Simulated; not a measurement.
# HfSn3, a composed functional: a self-consistent calculation at fixed positions

Program: an electronic-structure code (development build), plane waves with its own PAW datasets. The cell is a known structure type with other elements put in, then strained and with its atoms displaced. It was generated, and needn't be a real material.

## Input

Lengths are in Å, energies in eV and positions fractional. Keys for the starting density, mixing and convergence are left out.

```yaml
crystal:
  lattice:
    - [4.631109, -0.114971, -0.081767]
    - [-0.114971, 4.631984, 0.023148]
    - [-0.081767, 0.023148, 4.563503]
  atoms:
    - { symbol: Hf, position: [0.968417, 0.018205, 0.986462] }
    - { symbol: Sn, position: [0.994058, 0.473144, 0.485969] }
    - { symbol: Sn, position: [0.490166, 0.995822, 0.477574] }
    - { symbol: Sn, position: [0.518666, 0.512971, 0.967273] }
kpoints:
  mp_grid: { grid: [4, 4, 4], shift: [0.0, 0.5, 0.0] }
magnetization:
  spin_polarized: false
scf:
  occupations: { method: gaussian, width: 0.1246 }
  lower_state_search: "off"
hamiltonian:
  pseudopotentials: { kind: paw }
  xc: { exchange: r2scan, correlation: pbe }
basis:
  ecutwfc: 500
```

## Result

- Free energy: -33844.7925 eV per cell, -8461.1981 eV per atom (its zero depends on the PAW datasets)
- Energy extrapolated to zero smearing: -33844.7826 eV per cell
- Valence electrons: 68
- k-points at the start of the run: 32
- Spin: not polarised

Electrons near each atom are the smooth valence density's integral over a sphere (radii in Å: Hf 1.40, Sn 1.40). The spheres may overlap, only waves up to 11 Å⁻¹ are summed, and the values aren't ionic charges.

| Atom | Electrons |
|---|---|
| Hf 1 | 23.74 |
| Sn 2 | 12.25 |
| Sn 3 | 12.24 |
| Sn 4 | 12.24 |

Long-wave Fourier components of the smooth valence density, as its integral over the cell times exp(-iG·r), in electrons:

| h k l | d, Å | Re | Im |
|---|---|---|---|
| 0 1 0 | 4.628 | 10.7 | -3.12 |
| 1 0 0 | 4.625 | 10.3 | 5.26 |
| 0 0 1 | 4.561 | 10.4 | 1.53 |
| 1 -1 0 | 3.355 | 8.71 | 6.32 |
| 1 0 -1 | 3.306 | 9.82 | 4.70 |
| 0 1 1 | 3.263 | 9.31 | -0.90 |
| 0 1 -1 | 3.234 | 9.39 | 0.55 |
| 1 1 0 | 3.193 | 9.26 | -2.69 |
| 1 0 1 | 3.192 | 8.49 | 4.95 |
| 1 -1 -1 | 2.745 | 38.0 | -0.51 |
| 1 -1 1 | 2.662 | 36.2 | 8.38 |
| 1 1 -1 | 2.639 | 36.8 | -2.37 |
| 1 1 1 | 2.594 | 36.0 | 6.33 |
| 0 2 0 | 2.314 | 32.0 | -1.83 |

This state isn't known to be the ground state.
